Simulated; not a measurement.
# SCH4, r2SCAN: a self-consistent calculation at fixed positions

Program: an electronic-structure code (development build), plane waves with its own PAW datasets. The system is an isolated atom, molecule or cluster in a periodic box.

## Input

Lengths are in Å, energies in eV and positions fractional. Keys for the starting density, mixing and convergence are left out.

```yaml
crystal:
  lattice:
    - [13.042702, 0.0, 0.0]
    - [0.0, 13.928536, 0.0]
    - [0.0, 0.0, 13.793182]
  atoms:
    - { symbol: S, position: [0.494599009, 0.504071849, 0.41487652] }
    - { symbol: C, position: [0.509935883, 0.520836437, 0.554387402] }
    - { symbol: H, position: [0.455306849, 0.410844867, 0.42513085] }
    - { symbol: H, position: [0.557752687, 0.463087181, 0.58512348] }
    - { symbol: H, position: [0.561251389, 0.589155133, 0.551529] }
    - { symbol: H, position: [0.438748611, 0.532226351, 0.580664811] }
kpoints:
  mp_grid: { grid: [1, 1, 1], shift: [0.0, 0.0, 0.0] }
magnetization:
  spin_polarized: false
scf:
  occupations: { method: fermi_dirac }
  lower_state_search: "off"
hamiltonian:
  pseudopotentials: { kind: paw }
  xc: r2scan
basis:
  ecutwfc: 500
```

## Result

- Free energy: -1221.4912 eV per cell, -203.5819 eV per atom (its zero depends on the PAW datasets)
- Energy extrapolated to zero smearing: -1221.4912 eV per cell
- Valence electrons: 14
- k-points at the start of the run: 1
- Spin: not polarised

Electrons near each atom are the smooth valence density's integral over a sphere (radii in Å: S 1.32, C 1.06, H 0.66). The spheres may overlap, only waves up to 11 Å⁻¹ are summed, and the values aren't ionic charges.

| Atom | Electrons |
|---|---|
| S 1 | 5.46 |
| C 2 | 4.38 |
| H 3 | 0.71 |
| H 4 | 0.86 |
| H 5 | 0.79 |
| H 6 | 0.98 |

Long-wave Fourier components of the smooth valence density, as its integral over the cell times exp(-iG·r), in electrons:

| h k l | d, Å | Re | Im |
|---|---|---|---|
| 0 1 0 | 13.928 | -13.2 | 0.66 |
| 0 0 1 | 13.793 | -12.1 | -0.93 |
| 1 0 0 | 13.043 | -13.3 | 0.13 |
| 0 1 1 | 9.801 | 11.0 | 0.25 |
| 0 1 -1 | 9.801 | 11.9 | -1.49 |
| 1 1 0 | 9.520 | 12.4 | -0.74 |
| 1 -1 0 | 9.520 | 12.7 | 0.51 |
| 1 0 1 | 9.477 | 11.1 | 0.74 |
| 1 0 -1 | 9.477 | 11.9 | -1.03 |
| 1 1 1 | 7.835 | -9.92 | -0.09 |
| 1 1 -1 | 7.835 | -11.4 | 1.50 |
| 1 -1 1 | 7.835 | -11.1 | -1.32 |
| 1 -1 -1 | 7.835 | -10.9 | 0.40 |
| 0 2 0 | 6.964 | 11.2 | -1.20 |

This state isn't known to be the ground state.
